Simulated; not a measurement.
# O2Tl2Cl2, a composed functional: a self-consistent calculation at fixed positions

Program: an electronic-structure code (development build), plane waves with its own PAW datasets. The cell is a known structure type with other elements put in, then strained and with its atoms displaced. It was generated, and needn't be a real material.

## Input

Lengths are in Å, energies in eV and positions fractional. Keys for the starting density, mixing and convergence are left out.

```yaml
crystal:
  lattice:
    - [3.949432, 0.012192, 0.018359]
    - [0.012192, 3.959657, 0.002857]
    - [0.031002, 0.004824, 6.653573]
  atoms:
    - { symbol: O, position: [0.952549, 0.923758, 0.000528] }
    - { symbol: O, position: [0.498881, 0.504274, 0.011575] }
    - { symbol: Tl, position: [0.004622, 0.546822, 0.162836] }
    - { symbol: Tl, position: [0.471971, 0.004205, 0.833983] }
    - { symbol: Cl, position: [0.962742, 0.512534, 0.631709] }
    - { symbol: Cl, position: [0.558187, 0.987062, 0.344158] }
kpoints:
  mp_grid: { grid: [5, 5, 3], shift: [0.5, 0.0, 0.0] }
magnetization:
  spin_polarized: false
scf:
  occupations: { method: fermi_dirac }
  lower_state_search: "off"
hamiltonian:
  pseudopotentials: { kind: paw }
  xc: { exchange: { pbe: 0.42, rpw86: 0.58 }, correlation: pbe }
basis:
  ecutwfc: 420
```

## Result

- Free energy: -26298.4786 eV per cell, -4383.0798 eV per atom (its zero depends on the PAW datasets)
- Energy extrapolated to zero smearing: -26298.4660 eV per cell
- Valence electrons: 52
- k-points at the start of the run: 38
- Spin: not polarised

Electrons near each atom are the smooth valence density's integral over a sphere (radii in Å: O 0.95, Tl 1.40, Cl 1.28). The spheres may overlap, only waves up to 11 Å⁻¹ are summed, and the values aren't ionic charges.

| Atom | Electrons |
|---|---|
| O 1 | 5.74 |
| O 2 | 5.60 |
| Tl 3 | 11.53 |
| Tl 4 | 11.11 |
| Cl 5 | 6.14 |
| Cl 6 | 6.17 |

Long-wave Fourier components of the smooth valence density, as its integral over the cell times exp(-iG·r), in electrons:

| h k l | d, Å | Re | Im |
|---|---|---|---|
| 0 0 1 | 6.653 | 15.1 | -0.89 |
| 0 1 0 | 3.960 | -0.19 | 5.50 |
| 1 0 0 | 3.949 | 0.09 | 2.47 |
| 1 0 1 | 3.410 | 0.96 | -7.56 |
| 0 1 1 | 3.405 | 2.14 | 9.83 |
| 0 1 -1 | 3.401 | -2.10 | -3.88 |
| 1 0 -1 | 3.382 | -2.06 | 5.73 |
| 0 0 2 | 3.327 | 0.41 | -1.12 |
| 1 1 0 | 2.805 | -11.1 | 4.39 |
| 1 -1 0 | 2.788 | -9.63 | -3.15 |
| 1 1 1 | 2.592 | 7.71 | 2.76 |
| 1 1 -1 | 2.578 | 1.18 | 3.48 |
| 1 -1 1 | 2.576 | 6.65 | -2.33 |
| 1 -1 -1 | 2.566 | 3.96 | -1.76 |

This state isn't known to be the ground state.
